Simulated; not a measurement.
# Te4Be2, r2SCAN: a self-consistent calculation at fixed positions

Program: an electronic-structure code (development build), plane waves with its own PAW datasets. The cell is a known structure type with other elements put in, at an estimated volume. It was generated, and needn't be a real material.

## Input

Lengths are in Å, energies in eV and positions fractional. Keys for the starting density, mixing and convergence are left out.

```yaml
crystal:
  lattice:
    - [0.0, 0.0, 5.564709]
    - [5.555488, 0.0, 0.0]
    - [2.777744, 5.217088, -2.782355]
  atoms:
    - { symbol: Te, position: [0.11811, 0.1032, 0.23622] }
    - { symbol: Te, position: [0.88189, 0.8968, 0.76378] }
    - { symbol: Te, position: [0.38189, 0.33942, 0.76378] }
    - { symbol: Te, position: [0.61811, 0.66058, 0.23622] }
    - { symbol: Be, position: [0.25, 0.0, 0.0] }
    - { symbol: Be, position: [0.75, 0.0, 0.0] }
kpoints:
  mp_grid: { grid: [4, 4, 4], shift: [0.0, 0.0, 0.5] }
magnetization:
  spin_polarized: false
scf:
  occupations: { method: fermi_dirac }
  lower_state_search: "off"
hamiltonian:
  pseudopotentials: { kind: paw }
  xc: r2scan
basis:
  ecutwfc: 500
```

## Result

- Free energy: -28164.1043 eV per cell, -4694.0174 eV per atom (its zero depends on the PAW datasets)
- Energy extrapolated to zero smearing: -28164.0217 eV per cell
- Valence electrons: 68
- k-points at the start of the run: 17
- Spin: not polarised

Electrons near each atom are the smooth valence density's integral over a sphere (radii in Å: Te 1.40, Be 1.31). The spheres may overlap, only waves up to 11 Å⁻¹ are summed, and the values aren't ionic charges.

| Atom | Electrons |
|---|---|
| Te 1 | 14.16 |
| Te 2 | 14.16 |
| Te 3 | 14.16 |
| Te 4 | 14.16 |
| Be 5 | 2.69 |
| Be 6 | 2.69 |

Long-wave Fourier components of the smooth valence density, as its integral over the cell times exp(-iG·r), in electrons:

| h k l | d, Å | Re | Im |
|---|---|---|---|
| 0 0 1 | 5.217 | 7.21 | 0.00 |
| 0 1 0 | 4.904 | 9.27 | 0.00 |
| 0 1 1 | 4.904 | 9.27 | 0.00 |
| 1 1 -1 | 3.140 | 38.2 | 0.00 |
| 1 -1 -2 | 3.140 | -38.2 | 0.00 |
| 1 1 1 | 3.140 | -38.2 | 0.00 |
| 1 -1 0 | 3.140 | 38.2 | 0.00 |
| 0 1 2 | 2.948 | -2.84 | 0.00 |
| 0 1 -1 | 2.948 | -2.84 | 0.00 |
| 2 0 -1 | 2.782 | 33.9 | 0.00 |
| 0 2 1 | 2.778 | -31.7 | 0.00 |
| 0 0 2 | 2.608 | -31.5 | 0.00 |
| 2 0 0 | 2.455 | 1.96 | 0.00 |
| 2 0 -2 | 2.455 | 1.96 | 0.00 |

This state isn't known to be the ground state.
